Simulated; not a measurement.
# S4HgCd, PBE: a self-consistent calculation at fixed positions

Program: an electronic-structure code (development build), plane waves with its own PAW datasets. The cell is a crystal's, with a point defect. It was generated, and needn't be a real material.

## Input

Lengths are in Å, energies in eV and positions fractional. Keys for the starting density, mixing and convergence are left out.

```yaml
crystal:
  lattice:
    - [0.00017, -0.147825, 4.410419]
    - [5.438144, -5.654879, 2.401397]
    - [5.620678, 5.837583, -2.400946]
  atoms:
    - { symbol: S, position: [0.974385, 0.977848, 0.999041] }
    - { symbol: S, position: [0.426262, 0.995353, 0.292808] }
    - { symbol: Hg, position: [0.532213, 0.27256, 0.970422] }
    - { symbol: S, position: [0.176974, 0.002545, 0.734717] }
    - { symbol: S, position: [0.832808, 0.695194, 0.000413] }
    - { symbol: Cd, position: [0.728052, 0.520369, 0.497498] }
kpoints:
  mp_grid: { grid: [5, 3, 3], shift: [0.0, 0.0, 0.5] }
magnetization:
  spin_polarized: false
scf:
  occupations: { method: fermi_dirac, width: 0.0509 }
  lower_state_search: "off"
hamiltonian:
  pseudopotentials: { kind: paw }
  xc: pbe
basis:
  ecutwfc: 420
```

## Result

- Free energy: -25668.6968 eV per cell, -4278.1161 eV per atom (its zero depends on the PAW datasets)
- Energy extrapolated to zero smearing: -25668.6427 eV per cell
- Valence electrons: 64
- k-points at the start of the run: 23
- Spin: not polarised

Electrons near each atom are the smooth valence density's integral over a sphere (radii in Å: S 1.32, Hg 1.40, Cd 1.40). The spheres may overlap, only waves up to 11 Å⁻¹ are summed, and the values aren't ionic charges.

| Atom | Electrons |
|---|---|
| S 1 | 4.83 |
| S 2 | 4.80 |
| Hg 3 | 18.41 |
| S 4 | 4.82 |
| S 5 | 4.81 |
| Cd 6 | 18.48 |

Long-wave Fourier components of the smooth valence density, as its integral over the cell times exp(-iG·r), in electrons:

| h k l | d, Å | Re | Im |
|---|---|---|---|
| 0 0 1 | 8.041 | 8.20 | 3.29 |
| 0 1 0 | 7.783 | -6.97 | -10.0 |
| 0 1 -1 | 5.660 | 12.8 | -13.9 |
| 0 1 1 | 5.527 | 19.5 | -13.9 |
| 1 1 -1 | 4.201 | 6.62 | 27.0 |
| 1 1 0 | 4.093 | 3.34 | -4.93 |
| 1 0 -1 | 4.088 | -7.75 | -10.3 |
| 0 0 2 | 4.021 | 30.0 | 7.25 |
| 1 0 0 | 4.012 | -13.2 | 17.4 |
| 0 2 0 | 3.892 | 8.29 | -1.08 |
| 0 1 -2 | 3.607 | -25.8 | -7.71 |
| 0 1 2 | 3.538 | -15.6 | -7.80 |
| 0 2 -1 | 3.536 | -27.7 | 8.83 |
| 0 2 1 | 3.471 | -28.4 | 3.66 |

This state isn't known to be the ground state.
